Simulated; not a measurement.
# OLa4, PBE: a self-consistent calculation at fixed positions

Program: an electronic-structure code (development build), plane waves with its own PAW datasets. The system is an isolated atom, molecule or cluster in a periodic box.

## Input

Lengths are in Å, energies in eV and positions fractional. Keys for the starting density, mixing and convergence are left out.

```yaml
crystal:
  lattice:
    - [11.439346, 0.0, 0.0]
    - [0.0, 10.898525, 0.0]
    - [0.0, 0.0, 10.912577]
  atoms:
    - { symbol: O, position: [0.500936683, 0.479746631, 0.498289756], spin: 0.4 }
    - { symbol: La, position: [0.337788859, 0.433771403, 0.373421668], spin: 0.4 }
    - { symbol: La, position: [0.461948841, 0.673774072, 0.582054811], spin: 0.4 }
    - { symbol: La, position: [0.662211141, 0.477175028, 0.356078551], spin: 0.4 }
    - { symbol: La, position: [0.504485867, 0.326225928, 0.643921449], spin: 0.4 }
kpoints:
  mp_grid: { grid: [1, 1, 1], shift: [0.0, 0.0, 0.0] }
magnetization:
  spin_polarized: true
scf:
  occupations: { method: fermi_dirac, width: 0.0948 }
hamiltonian:
  pseudopotentials: { kind: paw }
  xc: pbe
basis:
  ecutwfc: 420
```

## Result

- Free energy: -25561.8218 eV per cell, -5112.3644 eV per atom (its zero depends on the PAW datasets)
- Energy extrapolated to zero smearing: -25561.7077 eV per cell
- Valence electrons: 50
- k-points at the start of the run: 1
- Spin: collinear
- Total spin moment of the cell: about 7.7 μB

Electrons near each atom are the smooth valence density's integral over a sphere (radii in Å: O 0.95, La 1.40). The spheres may overlap, only waves up to 11 Å⁻¹ are summed, and the values aren't ionic charges. The spin moments are the program's own, from other spheres that don't overlap.

| Atom | Electrons | Spin moment, μB |
|---|---|---|
| O 1 | 5.68 | 0.03 |
| La 2 | 8.23 | 0.34 |
| La 3 | 8.21 | 0.33 |
| La 4 | 8.20 | 0.37 |
| La 5 | 8.23 | 0.30 |

Long-wave Fourier components of the smooth valence density, as its integral over the cell times exp(-iG·r), in electrons:

| h k l | d, Å | Re | Im |
|---|---|---|---|
| 1 0 0 | 11.439 | -36.5 | -2.03 |
| 0 0 1 | 10.913 | -34.2 | -2.26 |
| 0 1 0 | 10.899 | -34.2 | -6.13 |
| 1 0 1 | 7.896 | 27.2 | -1.55 |
| 1 0 -1 | 7.896 | 24.4 | 6.14 |
| 1 1 0 | 7.891 | 23.7 | 4.01 |
| 1 -1 0 | 7.891 | 23.5 | -3.28 |
| 0 1 1 | 7.711 | 22.4 | 9.52 |
| 0 1 -1 | 7.711 | 24.8 | -5.03 |
| 1 1 1 | 6.394 | -18.9 | -1.14 |
| 1 1 -1 | 6.394 | -15.6 | -2.42 |
| 1 -1 1 | 6.394 | -17.6 | -3.70 |
| 1 -1 -1 | 6.394 | -16.0 | 3.48 |
| 2 0 0 | 5.720 | 13.6 | 3.12 |

This state isn't known to be the ground state.
